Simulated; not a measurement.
# Si2Mn2Tb, a composed functional: a self-consistent calculation at fixed positions

Program: an electronic-structure code (development build), plane waves with its own PAW datasets. The cell is a slab in vacuum. It was generated, and needn't be a real material.

## Input

Lengths are in Å, energies in eV and positions fractional. Keys for the starting density, mixing and convergence are left out.

```yaml
crystal:
  lattice:
    - [5.918032, 0.0, 0.0]
    - [-1.255057, 3.68391, 0.0]
    - [0.0, 0.0, 19.8511189]
  atoms:
    - { symbol: Si, position: [0.152539, 0.599531, 0.50704729] }
    - { symbol: Si, position: [0.696846, 0.352586, 0.4595553] }
    - { symbol: Mn, position: [0.355754, 0.2028, 0.52426241] }
    - { symbol: Mn, position: [0.465584, 0.763187, 0.42818745] }
    - { symbol: Tb, position: [0.797011, 0.889023, 0.57181255] }
kpoints:
  mp_grid: { grid: [3, 5, 1], shift: [0.5, 0.0, 0.0] }
magnetization:
  spin_polarized: false
scf:
  occupations: { method: cold, width: 0.0302 }
  lower_state_search: "off"
hamiltonian:
  pseudopotentials: { kind: paw }
  xc: { exchange: { slater: 0.5, rpbe: 0.5 }, correlation: pbe }
efield:
  axis: 3
  dipole_correction: true
basis:
  ecutwfc: 420
```

## Result

- Free energy: -18747.6980 eV per cell, -3749.5396 eV per atom (its zero depends on the PAW datasets)
- Energy extrapolated to zero smearing: -18747.6972 eV per cell
- Valence electrons: 57
- k-points at the start of the run: 8
- Spin: not polarised

Electrons near each atom are the smooth valence density's integral over a sphere (radii in Å: Si 1.40, Mn 1.40, Tb 1.40). The spheres may overlap, only waves up to 11 Å⁻¹ are summed, and the values aren't ionic charges.

| Atom | Electrons |
|---|---|
| Si 1 | 3.55 |
| Si 2 | 3.41 |
| Mn 3 | 14.66 |
| Mn 4 | 14.37 |
| Tb 5 | 16.83 |

Long-wave Fourier components of the smooth valence density, as its integral over the cell times exp(-iG·r), in electrons:

| h k l | d, Å | Re | Im |
|---|---|---|---|
| 0 0 1 | 19.851 | -52.6 | 3.11 |
| 0 0 2 | 9.926 | 40.7 | -5.63 |
| 0 0 3 | 6.617 | -24.6 | 7.29 |
| 1 0 0 | 5.602 | -15.9 | 2.17 |
| 1 0 1 | 5.391 | 9.53 | 5.57 |
| 1 0 -1 | 5.391 | 20.1 | -7.48 |
| 0 0 4 | 4.963 | 8.20 | -8.11 |
| 1 0 2 | 4.878 | -2.93 | -13.6 |
| 1 0 -2 | 4.878 | -21.0 | 9.03 |
| 1 0 3 | 4.276 | -2.14 | 19.6 |
| 1 0 -3 | 4.276 | 18.0 | -6.62 |
| 0 0 5 | 3.970 | 5.10 | 8.33 |
| 1 0 4 | 3.715 | 4.51 | -22.0 |
| 1 0 -4 | 3.715 | -11.9 | 1.19 |

This state isn't known to be the ground state.
